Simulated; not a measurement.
# I6Cs2Te, PBE: a self-consistent calculation at fixed positions

Program: an electronic-structure code (development build), plane waves with its own PAW datasets. The cell matches entry 1534979 of the Crystallography Open Database, at 1.037 times its volume per atom.

## Input

Lengths are in Å, energies in eV and positions fractional. Keys for the starting density, mixing and convergence are left out.

```yaml
crystal:
  lattice:
    - [0.0, 5.920736, 5.920736]
    - [5.920736, 0.0, 5.920736]
    - [5.920736, 5.920736, 0.0]
  atoms:
    - { symbol: I, position: [0.75, 0.25, 0.25] }
    - { symbol: I, position: [0.25, 0.75, 0.25] }
    - { symbol: I, position: [0.25, 0.75, 0.75] }
    - { symbol: I, position: [0.75, 0.25, 0.75] }
    - { symbol: I, position: [0.25, 0.25, 0.75] }
    - { symbol: I, position: [0.75, 0.75, 0.25] }
    - { symbol: Cs, position: [0.25, 0.25, 0.25] }
    - { symbol: Cs, position: [0.75, 0.75, 0.75] }
    - { symbol: Te, position: [0.0, 0.0, 0.0] }
kpoints:
  mp_grid: { grid: [3, 3, 3], shift: [0.0, 0.0, 0.0] }
magnetization:
  spin_polarized: false
scf:
  occupations: { method: fermi_dirac }
  lower_state_search: "off"
hamiltonian:
  pseudopotentials: { kind: paw }
  xc: pbe
basis:
  ecutwfc: 420
```

## Result

- Free energy: -63406.3888 eV per cell, -7045.1543 eV per atom (its zero depends on the PAW datasets)
- Energy extrapolated to zero smearing: -63406.3884 eV per cell
- Valence electrons: 136
- k-points at the start of the run: 4
- Spin: not polarised

Electrons near each atom are the smooth valence density's integral over a sphere (radii in Å: I 1.40, Cs 1.40, Te 1.40). The spheres may overlap, only waves up to 11 Å⁻¹ are summed, and the values aren't ionic charges.

| Atom | Electrons |
|---|---|
| I 1 | 15.05 |
| I 2 | 15.05 |
| I 3 | 15.05 |
| I 4 | 15.05 |
| I 5 | 15.05 |
| I 6 | 15.05 |
| Cs 7 | 6.66 |
| Cs 8 | 6.66 |
| Te 9 | 13.82 |

Long-wave Fourier components of the smooth valence density, as its integral over the cell times exp(-iG·r), in electrons:

| h k l | d, Å | Re | Im |
|---|---|---|---|
| 0 1 0 | 6.837 | 14.0 | 0.00 |
| 1 0 0 | 6.837 | 14.0 | 0.00 |
| 0 0 1 | 6.837 | 14.0 | 0.00 |
| 1 1 1 | 6.837 | 14.0 | 0.00 |
| 0 1 1 | 5.921 | 29.7 | 0.00 |
| 1 0 1 | 5.921 | 29.7 | 0.00 |
| 1 1 0 | 5.921 | 29.7 | 0.00 |
| 0 1 -1 | 4.187 | -4.29 | 0.00 |
| 1 0 -1 | 4.187 | -4.29 | 0.00 |
| 1 1 2 | 4.187 | -4.29 | 0.00 |
| 1 2 1 | 4.187 | -4.29 | 0.00 |
| 1 -1 0 | 4.187 | -4.29 | 0.00 |
| 2 1 1 | 4.187 | -4.29 | 0.00 |
| 0 1 2 | 3.570 | 10.6 | 0.00 |

This state isn't known to be the ground state.
